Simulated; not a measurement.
# Fe2Dy, LDA: a self-consistent calculation at fixed positions

Program: an electronic-structure code (development build), plane waves with its own PAW datasets. The cell is a known structure type with other elements put in, at an estimated volume. It was generated, and needn't be a real material.

## Input

Lengths are in Å, energies in eV and positions fractional. Keys for the starting density, mixing and convergence are left out.

```yaml
crystal:
  lattice:
    - [3.95967777, 0.0, 0.0]
    - [-1.97983939, 3.42918536, 0.0]
    - [0.0, 0.0, 3.8043216]
  atoms:
    - { symbol: Fe, position: [0.3333, 0.6667, 0.5], spin: 4, spin_axis: [1.0, 0.0, 0.0] }
    - { symbol: Fe, position: [0.6666, 0.3333, 0.5], spin: 4, spin_axis: [1.0, 0.0, 0.0] }
    - { symbol: Dy, position: [0.0, 0.0, 0.0], spin: 5, spin_axis: [1.0, 0.0, 0.0] }
kpoints:
  mp_grid: { grid: [5, 5, 5], shift: [0.0, 0.0, 0.5] }
magnetization:
  noncollinear: true
  spin_orbit: false
  spin_spiral: { q: [0.0, 0.0, 0.0] }
scf:
  occupations: { method: methfessel_paxton, width: 0.0128 }
hamiltonian:
  pseudopotentials: { kind: paw }
  xc: lda
basis:
  ecutwfc: 420
```

## Result

- Free energy: -19229.8476 eV per cell, -6409.9492 eV per atom (its zero depends on the PAW datasets)
- Energy extrapolated to zero smearing: -19229.8476 eV per cell
- Valence electrons: 52
- k-points at the start of the run: 27
- Spin: spinor wavefunctions

Electrons near each atom are the smooth valence density's integral over a sphere (radii in Å: Fe 1.40, Dy 1.40). The spheres may overlap, only waves up to 11 Å⁻¹ are summed, and the values aren't ionic charges. The spin moments are the program's own, under a smooth weight round each atom that overlaps its neighbours', so an atom can show some of a neighbour's spin and they needn't add up to the total. Each is in the spiral's frame at its atom.

| Atom | Electrons | Spin moment (x, y, z), μB |
|---|---|---|
| Fe 1 | 15.93 | 1.68, 0.00, 0.00 |
| Fe 2 | 15.93 | 1.68, 0.00, 0.00 |
| Dy 3 | 17.87 | 4.61, 0.00, 0.00 |

Long-wave Fourier components of the smooth valence density, as its integral over the cell times exp(-iG·r), in electrons:

| h k l | d, Å | Re | Im |
|---|---|---|---|
| 0 0 1 | 3.804 | -11.2 | 0.00 |
| 0 1 0 | 3.429 | 1.45 | 0.00 |
| 1 0 0 | 3.429 | 1.44 | 0.00 |
| 1 -1 0 | 3.429 | 1.44 | 0.00 |
| 0 1 1 | 2.547 | 21.3 | 0.00 |
| 0 1 -1 | 2.547 | 21.3 | 0.00 |
| 1 0 1 | 2.547 | 21.3 | 0.00 |
| 1 0 -1 | 2.547 | 21.3 | 0.00 |
| 1 -1 1 | 2.547 | 21.3 | 0.00 |
| 1 -1 -1 | 2.547 | 21.3 | 0.00 |
| 1 1 0 | 1.980 | 25.0 | 0.01 |
| 1 -2 0 | 1.980 | 25.0 | 0.01 |
| 2 -1 0 | 1.980 | 25.0 | 0.01 |
| 0 0 2 | 1.902 | 23.9 | 0.00 |

This state isn't known to be the ground state. An open f shell has many self-consistent states, and a run often ends in a higher one.
